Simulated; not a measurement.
# Ca2H2Cl2, a composed functional: a self-consistent calculation at fixed positions

Program: an electronic-structure code (development build), plane waves with its own PAW datasets. The cell is strained, with displaced atoms. It was generated, and needn't be a real material.

## Input

Lengths are in Å, energies in eV and positions fractional. Keys for the starting density, mixing and convergence are left out.

```yaml
crystal:
  lattice:
    - [3.731608, -0.026788, -0.02975]
    - [-0.026788, 3.913718, -0.043275]
    - [-0.053003, -0.077099, 6.754793]
  atoms:
    - { symbol: Ca, position: [0.004383, 0.506798, 0.148367] }
    - { symbol: Ca, position: [0.506307, 0.995775, 0.855037] }
    - { symbol: H, position: [0.988197, 0.994796, 0.004899] }
    - { symbol: H, position: [0.499309, 0.501783, 0.997611] }
    - { symbol: Cl, position: [0.994631, 0.501988, 0.692806] }
    - { symbol: Cl, position: [0.504483, 0.99583, 0.305389] }
kpoints:
  mp_grid: { grid: [3, 3, 2], shift: [0, 0, 0] }
magnetization:
  spin_polarized: false
scf:
  occupations: { method: fermi_dirac }
hamiltonian:
  pseudopotentials: { kind: paw }
  xc: { preset: r2scan0, exx: 0.143 }
basis:
  ecutwfc: 500
```

## Result

The hybrid ran on the mesh above. Its free energy and density were then corrected to a 5×5×3 mesh, by adding the change that an r2SCAN run showed between the two meshes.

- Free energy: -5851.7165 eV per cell, -975.2861 eV per atom (its zero depends on the PAW datasets)
- Valence electrons: 36
- k-points at the start of the run: 10
- Spin: not polarised

Electrons near each atom are the smooth valence density's integral over a sphere (radii in Å: Ca 1.40, H 0.66, Cl 1.28). The spheres may overlap, only waves up to 11 Å⁻¹ are summed, and the values aren't ionic charges.

| Atom | Electrons |
|---|---|
| Ca 1 | 8.50 |
| Ca 2 | 8.51 |
| H 3 | 0.75 |
| H 4 | 0.75 |
| Cl 5 | 6.28 |
| Cl 6 | 6.28 |

Long-wave Fourier components of the smooth valence density, as its integral over the cell times exp(-iG·r), in electrons:

| h k l | d, Å | Re | Im |
|---|---|---|---|
| 0 0 1 | 6.753 | 8.11 | -0.15 |
| 0 1 0 | 3.913 | 0.00 | 0.70 |
| 1 0 0 | 3.731 | 0.00 | 0.43 |
| 0 1 -1 | 3.419 | 0.01 | -1.66 |
| 0 0 2 | 3.376 | -7.66 | -0.03 |
| 0 1 1 | 3.353 | 0.29 | 2.18 |
| 1 0 -1 | 3.288 | 0.20 | 2.09 |
| 1 0 1 | 3.244 | -0.48 | -2.07 |
| 1 -1 0 | 2.720 | -14.7 | 0.33 |
| 1 1 0 | 2.681 | -14.4 | 0.44 |
| 0 1 -2 | 2.585 | 0.11 | -13.2 |
| 0 1 2 | 2.528 | 0.21 | 12.5 |
| 1 -1 1 | 2.526 | -2.59 | 0.26 |
| 1 0 -2 | 2.524 | 0.13 | 12.6 |

This state isn't known to be the ground state.
